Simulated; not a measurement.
# SnCl4, HSE06: a self-consistent calculation at fixed positions

Program: an electronic-structure code (development build), plane waves with its own PAW datasets. The cell is a known structure type with other elements put in, then strained and with its atoms displaced. It was generated, and needn't be a real material.

## Input

Lengths are in Å, energies in eV and positions fractional. Keys for the starting density, mixing and convergence are left out.

```yaml
crystal:
  lattice:
    - [5.344375, -0.024037, -0.039569]
    - [-0.024037, 5.155582, 0.036571]
    - [-0.039569, 0.036571, 5.326417]
  atoms:
    - { symbol: Sn, position: [0.002647, 0.00864, 0.99064] }
    - { symbol: Cl, position: [0.238751, 0.258941, 0.255575] }
    - { symbol: Cl, position: [0.774051, 0.746825, 0.257528] }
    - { symbol: Cl, position: [0.244112, 0.77073, 0.786465] }
    - { symbol: Cl, position: [0.760227, 0.244557, 0.739119] }
kpoints:
  mp_grid: { grid: [2, 3, 2], shift: [0, 0, 0] }
magnetization:
  spin_polarized: false
scf:
  occupations: { method: fermi_dirac }
hamiltonian:
  pseudopotentials: { kind: paw }
  xc: hse06
basis:
  ecutwfc: 420
```

## Result

The hybrid ran on the mesh above. Its free energy and density were then corrected to a 4×4×4 mesh, by adding the change that a PBE run showed between the two meshes.

- Free energy: -10353.1790 eV per cell, -2070.6358 eV per atom (its zero depends on the PAW datasets)
- Valence electrons: 42
- k-points at the start of the run: 8
- Spin: not polarised

Electrons near each atom are the smooth valence density's integral over a sphere (radii in Å: Sn 1.40, Cl 1.28). The spheres may overlap, only waves up to 11 Å⁻¹ are summed, and the values aren't ionic charges.

| Atom | Electrons |
|---|---|
| Sn 1 | 12.69 |
| Cl 2 | 6.26 |
| Cl 3 | 6.25 |
| Cl 4 | 6.38 |
| Cl 5 | 6.29 |

Long-wave Fourier components of the smooth valence density, as its integral over the cell times exp(-iG·r), in electrons:

| h k l | d, Å | Re | Im |
|---|---|---|---|
| 1 0 0 | 5.344 | 13.1 | -0.25 |
| 0 0 1 | 5.326 | 11.6 | 0.41 |
| 0 1 0 | 5.155 | 11.6 | -0.63 |
| 1 0 -1 | 3.800 | 9.45 | -1.58 |
| 1 0 1 | 3.745 | 9.06 | -1.50 |
| 0 1 1 | 3.730 | 9.53 | 2.38 |
| 1 -1 0 | 3.727 | 9.22 | -0.17 |
| 1 1 0 | 3.693 | 9.18 | -0.69 |
| 0 1 -1 | 3.679 | 9.05 | -0.87 |
| 1 -1 -1 | 3.083 | 7.28 | 14.0 |
| 1 1 -1 | 3.035 | 8.12 | -15.3 |
| 1 1 1 | 3.035 | 9.87 | 14.0 |
| 1 -1 1 | 3.025 | 7.36 | -13.4 |
| 2 0 0 | 2.672 | -4.02 | 0.34 |

This state isn't known to be the ground state.
